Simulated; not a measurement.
# BrNC7H4, PBE: a self-consistent calculation at fixed positions

Program: an electronic-structure code (development build), plane waves with its own PAW datasets. The cell is a slab in vacuum. It was generated, and needn't be a real material.

## Input

Lengths are in Å, energies in eV and positions fractional. Keys for the starting density, mixing and convergence are left out.

```yaml
crystal:
  lattice:
    - [4.274281, 0.0, 0.0]
    - [0.145336, -6.430917, 0.0]
    - [0.0, 0.0, 22.7930228]
  atoms:
    - { symbol: Br, position: [0.991832, 0.335304, 0.58827545] }
    - { symbol: "N", position: [0.188258, 0.606802, 0.39671286] }
    - { symbol: C, position: [0.788264, 0.137241, 0.53678454] }
    - { symbol: C, position: [0.712152, 0.943856, 0.55943453] }
    - { symbol: C, position: [0.715335, 0.19777, 0.47948069] }
    - { symbol: H, position: [0.772622, 0.895534, 0.60328714] }
    - { symbol: H, position: [0.772033, 0.34897, 0.4637445] }
    - { symbol: C, position: [0.549591, 0.810075, 0.52456906] }
    - { symbol: C, position: [0.551133, 0.061393, 0.4443503] }
    - { symbol: H, position: [0.483656, 0.649613, 0.54046921] }
    - { symbol: H, position: [0.482728, 0.105106, 0.39810289] }
    - { symbol: C, position: [0.482939, 0.862817, 0.46433977] }
    - { symbol: C, position: [0.315891, 0.721531, 0.42665789] }
kpoints:
  mp_grid: { grid: [4, 3, 1], shift: [0.0, 0.0, 0.0] }
magnetization:
  spin_polarized: false
scf:
  occupations: { method: fermi_dirac }
hamiltonian:
  pseudopotentials: { kind: paw }
  xc: pbe
basis:
  ecutwfc: 420
efield:
  axis: 3
  dipole_correction: true
```

## Result

- Free energy: -4985.7594 eV per cell, -383.5200 eV per atom (its zero depends on the PAW datasets)
- Energy extrapolated to zero smearing: -4985.7594 eV per cell
- Valence electrons: 44
- k-points at the start of the run: 7
- Spin: not polarised

Electrons near each atom are the smooth valence density's integral over a sphere (radii in Å: Br 1.40, N 1.02, C 1.06, H 0.66). The spheres may overlap, only waves up to 11 Å⁻¹ are summed, and the values aren't ionic charges.

| Atom | Electrons |
|---|---|
| Br 1 | 6.15 |
| N 2 | 5.26 |
| C 3 | 4.47 |
| C 4 | 4.75 |
| C 5 | 4.72 |
| H 6 | 0.88 |
| H 7 | 0.89 |
| C 8 | 4.59 |
| C 9 | 4.65 |
| H 10 | 0.81 |
| H 11 | 0.82 |
| C 12 | 4.72 |
| C 13 | 4.94 |

Long-wave Fourier components of the smooth valence density, as its integral over the cell times exp(-iG·r), in electrons:

| h k l | d, Å | Re | Im |
|---|---|---|---|
| 0 0 1 | 22.793 | -39.8 | -0.93 |
| 0 0 2 | 11.396 | 28.8 | 1.46 |
| 0 0 3 | 7.598 | -14.8 | -1.38 |
| 0 1 0 | 6.431 | 6.69 | 1.13 |
| 0 1 1 | 6.189 | -2.83 | 0.22 |
| 0 1 -1 | 6.189 | -11.3 | -2.12 |
| 0 0 4 | 5.698 | 2.23 | 0.72 |
| 0 1 2 | 5.601 | 1.20 | -1.33 |
| 0 1 -2 | 5.601 | 14.7 | 2.21 |
| 0 1 3 | 4.909 | -1.88 | 1.76 |
| 0 1 -3 | 4.909 | -14.9 | -1.25 |
| 0 0 5 | 4.559 | 5.79 | 0.22 |
| 1 0 0 | 4.273 | -5.79 | 5.45 |
| 0 1 4 | 4.265 | 3.76 | -1.46 |

This state isn't known to be the ground state.
